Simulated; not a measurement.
# Ti3Au, PBE: a self-consistent calculation at fixed positions

Program: an electronic-structure code (development build), plane waves with its own PAW datasets. The cell is a known structure type with other elements put in, then strained and with its atoms displaced. It was generated, and needn't be a real material.

## Input

Lengths are in Å, energies in eV and positions fractional. Keys for the starting density, mixing and convergence are left out.

```yaml
crystal:
  lattice:
    - [4.194761, -0.080472, -0.007013]
    - [-0.080472, 4.086875, -0.010743]
    - [-0.006616, -0.010135, 3.908269]
  atoms:
    - { symbol: Ti, position: [0.998057, 0.506341, 0.514634] }
    - { symbol: Ti, position: [0.537946, 0.964657, 0.455216] }
    - { symbol: Au, position: [0.97523, 0.996628, 0.995252] }
    - { symbol: Ti, position: [0.512947, 0.467208, 0.043323] }
kpoints:
  mp_grid: { grid: [4, 5, 5], shift: [0.5, 0.5, 0.0] }
magnetization:
  spin_polarized: false
scf:
  occupations: { method: fermi_dirac }
  lower_state_search: "off"
hamiltonian:
  pseudopotentials: { kind: paw }
  xc: pbe
basis:
  ecutwfc: 420
```

## Result

- Free energy: -20648.8469 eV per cell, -5162.2117 eV per atom (its zero depends on the PAW datasets)
- Energy extrapolated to zero smearing: -20648.7431 eV per cell
- Valence electrons: 55
- k-points at the start of the run: 50
- Spin: not polarised

Electrons near each atom are the smooth valence density's integral over a sphere (radii in Å: Ti 1.40, Au 1.40). The spheres may overlap, only waves up to 11 Å⁻¹ are summed, and the values aren't ionic charges.

| Atom | Electrons |
|---|---|
| Ti 1 | 10.96 |
| Ti 2 | 11.07 |
| Au 3 | 18.10 |
| Ti 4 | 11.02 |

Long-wave Fourier components of the smooth valence density, as its integral over the cell times exp(-iG·r), in electrons:

| h k l | d, Å | Re | Im |
|---|---|---|---|
| 1 0 0 | 4.192 | 5.65 | 5.31 |
| 0 1 0 | 4.085 | 5.45 | 0.82 |
| 0 0 1 | 3.908 | 5.39 | -3.61 |
| 1 -1 0 | 2.984 | 4.79 | 2.35 |
| 1 1 0 | 2.870 | 4.02 | 3.13 |
| 1 0 -1 | 2.864 | 3.35 | -4.18 |
| 1 0 1 | 2.854 | 4.47 | 5.34 |
| 0 1 -1 | 2.831 | 4.92 | -2.56 |
| 0 1 1 | 2.816 | 4.93 | -3.20 |
| 1 -1 1 | 2.373 | 25.5 | -2.92 |
| 1 -1 -1 | 2.370 | 24.9 | -2.26 |
| 1 1 -1 | 2.320 | 25.1 | 2.22 |
| 1 1 1 | 2.307 | 25.2 | 1.75 |
| 2 0 0 | 2.096 | 21.8 | -0.79 |

This state isn't known to be the ground state.
